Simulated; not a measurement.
# Pa, a composed functional: a self-consistent calculation at fixed positions

Program: an electronic-structure code (development build), plane waves with its own PAW datasets. The cell matches entry 2310022 of the Crystallography Open Database, at 1.012 times its volume per atom.

## Input

Lengths are in Å, energies in eV and positions fractional. Keys for the starting density, mixing and convergence are left out.

```yaml
crystal:
  lattice:
    - [-1.970258, 1.970258, 1.6254]
    - [1.970258, -1.970258, 1.6254]
    - [1.970258, 1.970258, -1.6254]
  atoms:
    - { symbol: Pa, position: [0.0, 0.0, 0.0] }
kpoints:
  mp_grid: { grid: [7, 7, 6], shift: [0.5, 0.5, 0.0] }
magnetization:
  spin_polarized: false
scf:
  occupations: { method: fermi_dirac }
  lower_state_search: "off"
hamiltonian:
  pseudopotentials: { kind: paw }
  xc: { exchange: r2scan, correlation: pbesol }
basis:
  ecutwfc: 500
```

## Result

- Free energy: -13673.2798 eV per cell, -13673.2798 eV per atom (its zero depends on the PAW datasets)
- Energy extrapolated to zero smearing: -13673.2489 eV per cell
- Valence electrons: 13
- k-points at the start of the run: 88
- Spin: not polarised

Electrons near each atom are the smooth valence density's integral over a sphere (radii in Å: Pa 1.40). The spheres may overlap, only waves up to 11 Å⁻¹ are summed, and the values aren't ionic charges.

| Atom | Electrons |
|---|---|
| Pa 1 | 9.98 |

Long-wave Fourier components of the smooth valence density, as its integral over the cell times exp(-iG·r), in electrons:

| h k l | d, Å | Re | Im |
|---|---|---|---|
| 0 0 1 | 2.786 | 3.98 | 0.00 |
| 1 -1 0 | 2.786 | 3.99 | 0.00 |
| 1 0 0 | 2.508 | 3.09 | 0.00 |
| 0 1 0 | 2.508 | 3.09 | 0.00 |
| 0 1 -1 | 2.508 | 3.09 | 0.00 |
| 1 0 -1 | 2.508 | 3.09 | 0.00 |
| 1 -1 1 | 1.970 | 1.46 | 0.00 |
| 1 -1 -1 | 1.970 | 1.46 | 0.00 |
| 1 1 -1 | 1.625 | 0.58 | 0.00 |
| 0 1 -2 | 1.549 | 0.35 | 0.00 |
| 1 0 1 | 1.549 | 0.35 | 0.00 |
| 0 1 1 | 1.549 | 0.35 | 0.00 |
| 1 0 -2 | 1.549 | 0.35 | 0.00 |
| 1 -2 0 | 1.549 | 0.34 | 0.00 |

This state isn't known to be the ground state.
